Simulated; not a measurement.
# Tm2Ge4Si2Li, PBE: a self-consistent calculation at fixed positions

Program: an electronic-structure code (development build), plane waves with its own PAW datasets. The cell is a known structure type with other elements put in, at an estimated volume. It was generated, and needn't be a real material.

## Input

Lengths are in Å, energies in eV and positions fractional. Keys for the starting density, mixing and convergence are left out.

```yaml
crystal:
  lattice:
    - [4.07898972, 0.0, 0.0]
    - [2.03949486, -10.36294822, 0.0]
    - [0.0, 0.0, -4.2995561]
  atoms:
    - { symbol: Tm, position: [0.16537, 0.66926, 0.0] }
    - { symbol: Tm, position: [0.83463, 0.33074, 0.0] }
    - { symbol: Ge, position: [0.05651, 0.88698, 0.5] }
    - { symbol: Ge, position: [0.94349, 0.11302, 0.5] }
    - { symbol: Ge, position: [0.4433, 0.1134, 0.0] }
    - { symbol: Ge, position: [0.5567, 0.8866, 0.0] }
    - { symbol: Si, position: [0.28647, 0.42706, 0.5] }
    - { symbol: Si, position: [0.71353, 0.57294, 0.5] }
    - { symbol: Li, position: [0.0, 0.0, 0.0] }
kpoints:
  mp_grid: { grid: [5, 2, 4], shift: [0.5, 0.0, 0.0] }
magnetization:
  spin_polarized: true
scf:
  occupations: { method: fermi_dirac }
hamiltonian:
  pseudopotentials: { kind: paw }
  xc: pbe
basis:
  ecutwfc: 420
```

## Result

- Free energy: -44481.3613 eV per cell, -4942.3735 eV per atom (its zero depends on the PAW datasets)
- Energy extrapolated to zero smearing: -44481.1240 eV per cell
- Valence electrons: 113
- k-points at the start of the run: 22 (the crystal's symmetry wasn't imposed)
- Spin: collinear
- Total spin moment of the cell: about 0.0 μB

Electrons near each atom are the smooth valence density's integral over a sphere (radii in Å: Tm 1.40, Ge 1.40, Si 1.40, Li 1.40). The spheres may overlap, only waves up to 11 Å⁻¹ are summed, and the values aren't ionic charges. The spin moments are the program's own, from other spheres that don't overlap.

| Atom | Electrons | Spin moment, μB |
|---|---|---|
| Tm 1 | 20.80 | 1.40 |
| Tm 2 | 20.80 | -1.40 |
| Ge 3 | 12.98 | 0.00 |
| Ge 4 | 12.98 | 0.00 |
| Ge 5 | 13.04 | 0.00 |
| Ge 6 | 13.04 | 0.00 |
| Si 7 | 3.19 | -0.01 |
| Si 8 | 3.19 | 0.01 |
| Li 9 | 3.81 | 0.00 |

Long-wave Fourier components of the smooth valence density, as its integral over the cell times exp(-iG·r), in electrons:

| h k l | d, Å | Re | Im |
|---|---|---|---|
| 0 1 0 | 10.363 | 15.7 | 0.00 |
| 0 2 0 | 5.181 | -8.10 | 0.00 |
| 0 0 1 | 4.300 | 35.2 | 0.00 |
| 1 0 0 | 4.002 | 19.6 | 0.00 |
| 1 1 0 | 4.002 | 19.6 | 0.00 |
| 0 1 1 | 3.971 | -11.8 | 0.00 |
| 0 1 -1 | 3.971 | -11.8 | 0.00 |
| 1 2 0 | 3.513 | -29.8 | 0.00 |
| 1 -1 0 | 3.513 | -29.8 | 0.00 |
| 0 3 0 | 3.454 | 13.0 | 0.00 |
| 0 2 1 | 3.309 | -17.2 | 0.00 |
| 0 2 -1 | 3.309 | -17.2 | 0.00 |
| 1 0 1 | 2.929 | -17.7 | 0.00 |
| 1 0 -1 | 2.929 | -17.7 | 0.00 |

This state isn't known to be the ground state. An open f shell has many self-consistent states, and a run often ends in a higher one.
